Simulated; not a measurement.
# Ag2Cr2Se4, a composed functional: a self-consistent calculation at fixed positions

Program: an electronic-structure code (development build), plane waves with its own PAW datasets. The cell is a slab in vacuum. It was generated, and needn't be a real material.

## Input

Lengths are in Å, energies in eV and positions fractional. Keys for the starting density, mixing and convergence are left out.

```yaml
crystal:
  lattice:
    - [6.334595, 0.0, 0.0]
    - [1.038163, -7.258789, 0.0]
    - [0.0, 0.0, 20.17880784]
  atoms:
    - { symbol: Ag, position: [0.371276, 0.472254, 0.44797841] }
    - { symbol: Ag, position: [0.847844, 0.519814, 0.5507356] }
    - { symbol: Cr, position: [0.443258, 0.055046, 0.48929487] }
    - { symbol: Cr, position: [0.93829, 0.133856, 0.578766] }
    - { symbol: Se, position: [0.318674, 0.839021, 0.421234] }
    - { symbol: Se, position: [0.808814, 0.896484, 0.50905437] }
    - { symbol: Se, position: [0.078355, 0.23472, 0.47602278] }
    - { symbol: Se, position: [0.555104, 0.330406, 0.55864483] }
kpoints:
  mp_grid: { grid: [3, 3, 1], shift: [0.0, 0.5, 0.0] }
magnetization:
  spin_polarized: false
scf:
  occupations: { method: gaussian, width: 0.014 }
  lower_state_search: "off"
hamiltonian:
  pseudopotentials: { kind: paw }
  xc: { exchange: r2scan, correlation: pbe }
efield:
  axis: 3
  dipole_correction: true
  amplitude: 0.153
basis:
  ecutwfc: 500
```

## Result

- Free energy: -43875.8790 eV per cell, -5484.4849 eV per atom (its zero depends on the PAW datasets)
- Energy extrapolated to zero smearing: -43875.8790 eV per cell
- Valence electrons: 130
- k-points at the start of the run: 5
- Spin: not polarised

Electrons near each atom are the smooth valence density's integral over a sphere (radii in Å: Ag 1.40, Cr 1.40, Se 1.40). The spheres may overlap, only waves up to 11 Å⁻¹ are summed, and the values aren't ionic charges.

| Atom | Electrons |
|---|---|
| Ag 1 | 17.89 |
| Ag 2 | 17.95 |
| Cr 3 | 13.11 |
| Cr 4 | 12.99 |
| Se 5 | 14.95 |
| Se 6 | 15.02 |
| Se 7 | 15.07 |
| Se 8 | 15.08 |

Long-wave Fourier components of the smooth valence density, as the integral over the cell of the density times exp(-iG·r), in electrons:

| h k l | d, Å | Re | Im |
|---|---|---|---|
| 0 0 1 | 20.179 | -122 | 2.07 |
| 0 0 2 | 10.089 | 99.7 | -3.69 |
| 0 1 0 | 7.259 | -0.09 | -20.8 |
| 0 1 1 | 6.830 | 10.3 | 17.3 |
| 0 1 -1 | 6.830 | -10.6 | 22.7 |
| 0 0 3 | 6.726 | -68.8 | 4.48 |
| 1 0 0 | 6.271 | -4.00 | 0.41 |
| 1 0 1 | 5.988 | -16.9 | 8.07 |
| 1 0 -1 | 5.988 | 24.1 | -10.3 |
| 0 1 2 | 5.892 | -16.4 | -12.6 |
| 0 1 -2 | 5.892 | 18.5 | -22.4 |
| 1 0 2 | 5.326 | 34.3 | -13.1 |
| 1 0 -2 | 5.326 | -39.3 | 18.9 |
| 1 1 0 | 5.117 | 5.67 | -5.65 |

This state isn't known to be the ground state. Spin polarisation was switched off, and a magnetic state may lie much lower.
